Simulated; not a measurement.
# AgF11PdZr2Hf, r2SCAN: a self-consistent calculation at fixed positions

Program: an electronic-structure code (development build), plane waves with its own PAW datasets. The cell is a crystal's, with a point defect. It was generated, and needn't be a real material.

## Input

Lengths are in Å, energies in eV and positions fractional. Keys for the starting density, mixing and convergence are left out.

```yaml
crystal:
  lattice:
    - [4.777793, 3.623199, -0.019142]
    - [4.719769, -3.545588, 0.077418]
    - [3.395934, 0.125172, -7.073488]
  atoms:
    - { symbol: Ag, position: [0.986799, 3.3e-05, 0.016521] }
    - { symbol: F, position: [0.246344, 0.805756, 0.683752] }
    - { symbol: F, position: [0.19167, 0.769882, 0.287292] }
    - { symbol: F, position: [0.76559, 0.175256, 0.319654] }
    - { symbol: F, position: [0.793759, 0.257581, 0.705631] }
    - { symbol: Pd, position: [0.973699, 0.995796, 0.512551] }
    - { symbol: F, position: [0.225903, 0.278853, 0.900586] }
    - { symbol: F, position: [0.725338, 0.734733, 0.103775] }
    - { symbol: F, position: [0.352941, 0.659168, 0.001086] }
    - { symbol: F, position: [0.640023, 0.358088, 0.004586] }
    - { symbol: Zr, position: [0.505977, 0.505439, 0.779477] }
    - { symbol: Zr, position: [0.488937, 0.486038, 0.244981] }
    - { symbol: F, position: [0.231905, 0.259415, 0.349145] }
    - { symbol: F, position: [0.755327, 0.758597, 0.648259] }
    - { symbol: F, position: [0.529414, 0.501619, 0.50426] }
    - { symbol: Hf, position: [0.899338, 0.61756, 0.330544] }
kpoints:
  mp_grid: { grid: [3, 4, 3], shift: [0.5, 0.5, 0.0] }
magnetization:
  spin_polarized: false
scf:
  occupations: { method: fermi_dirac }
  lower_state_search: "off"
hamiltonian:
  pseudopotentials: { kind: paw }
  xc: r2scan
basis:
  ecutwfc: 500
```

## Result

- Free energy: -47629.3122 eV per cell, -2976.8320 eV per atom (its zero depends on the PAW datasets)
- Energy extrapolated to zero smearing: -47629.1868 eV per cell
- Valence electrons: 164
- k-points at the start of the run: 18
- Spin: not polarised

Electrons near each atom are the smooth valence density's integral over a sphere (radii in Å: Ag 1.40, F 0.96, Pd 1.40, Zr 1.40, Hf 1.40). The spheres may overlap, only waves up to 11 Å⁻¹ are summed, and the values aren't ionic charges.

| Atom | Electrons |
|---|---|
| Ag 1 | 17.95 |
| F 2 | 6.72 |
| F 3 | 6.81 |
| F 4 | 6.73 |
| F 5 | 6.77 |
| Pd 6 | 17.33 |
| F 7 | 6.71 |
| F 8 | 6.76 |
| F 9 | 6.82 |
| F 10 | 6.83 |
| Zr 11 | 10.26 |
| Zr 12 | 10.27 |
| F 13 | 6.74 |
| F 14 | 6.78 |
| F 15 | 6.80 |
| Hf 16 | 23.87 |

Long-wave Fourier components of the smooth valence density, as its integral over the cell times exp(-iG·r), in electrons:

| h k l | d, Å | Re | Im |
|---|---|---|---|
| 0 0 1 | 7.092 | -7.68 | -21.5 |
| 1 0 0 | 5.510 | 23.2 | 18.1 |
| 0 1 0 | 5.494 | -12.6 | 15.8 |
| 1 0 1 | 5.149 | -5.31 | -25.6 |
| 0 1 1 | 4.996 | 12.4 | 5.33 |
| 1 1 1 | 4.659 | 18.4 | 14.8 |
| 1 1 0 | 4.294 | 42.2 | 3.91 |
| 0 1 -1 | 3.894 | -7.71 | -17.5 |
| 1 0 -1 | 3.837 | -18.4 | 5.89 |
| 1 1 2 | 3.588 | 17.6 | -20.0 |
| 1 -1 0 | 3.583 | 41.3 | -14.4 |
| 0 0 2 | 3.546 | 2.71 | 11.9 |
| 1 0 2 | 3.487 | 24.2 | 7.74 |
| 0 1 2 | 3.395 | 43.2 | -24.2 |

This state isn't known to be the ground state.
